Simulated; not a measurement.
# PaO2, a composed functional: a self-consistent calculation at fixed positions

Program: an electronic-structure code (development build), plane waves with its own PAW datasets. The cell matches entry 1539308 of the Crystallography Open Database, at 0.982 times its volume per atom.

## Input

Lengths are in Å, energies in eV and positions fractional. Keys for the starting density, mixing and convergence are left out.

```yaml
crystal:
  lattice:
    - [0.0, 2.742679, 2.742679]
    - [2.742679, 0.0, 2.742679]
    - [2.742679, 2.742679, 0.0]
  atoms:
    - { symbol: Pa, position: [0.0, 0.0, 0.0] }
    - { symbol: O, position: [0.25, 0.25, 0.25] }
    - { symbol: O, position: [0.75, 0.75, 0.75] }
kpoints:
  mp_grid: { grid: [3, 3, 3], shift: [0, 0, 0] }
magnetization:
  spin_polarized: false
scf:
  occupations: { method: fermi_dirac }
hamiltonian:
  pseudopotentials: { kind: paw }
  xc:
    exchange: pbe
    correlation: pbe
    exx: { coeff: 0.104, omega: 0.214 }
basis:
  ecutwfc: 420
```

## Result

The hybrid ran on the mesh above. Its free energy and density were then corrected to a 6×6×6 mesh, by adding the change that a PBE run showed between the two meshes.

- Free energy: -14788.5339 eV per cell, -4929.5113 eV per atom (its zero depends on the PAW datasets)
- Valence electrons: 25
- k-points at the start of the run: 4
- Spin: not polarised

Electrons near each atom are the smooth valence density's integral over a sphere (radii in Å: Pa 1.40, O 0.95). The spheres may overlap, only waves up to 11 Å⁻¹ are summed, and the values aren't ionic charges.

| Atom | Electrons |
|---|---|
| Pa 1 | 9.73 |
| O 2 | 5.76 |
| O 3 | 5.76 |

Long-wave Fourier components of the smooth valence density, as its integral over the cell times exp(-iG·r), in electrons:

| h k l | d, Å | Re | Im |
|---|---|---|---|
| 0 0 1 | 3.167 | 5.17 | 0.00 |
| 0 1 0 | 3.167 | 5.17 | 0.00 |
| 1 0 0 | 3.167 | 5.17 | 0.00 |
| 1 1 1 | 3.167 | 5.17 | 0.00 |
| 0 1 1 | 2.743 | -4.50 | 0.00 |
| 1 0 1 | 2.743 | -4.50 | 0.00 |
| 1 1 0 | 2.743 | -4.50 | 0.00 |
| 0 1 -1 | 1.939 | 7.32 | 0.00 |
| 1 0 -1 | 1.939 | 7.32 | 0.00 |
| 1 1 2 | 1.939 | 7.32 | 0.00 |
| 1 2 1 | 1.939 | 7.32 | 0.00 |
| 1 -1 0 | 1.939 | 7.32 | 0.00 |
| 2 1 1 | 1.939 | 7.32 | 0.00 |
| 0 1 2 | 1.654 | 0.63 | 0.00 |

This state isn't known to be the ground state.
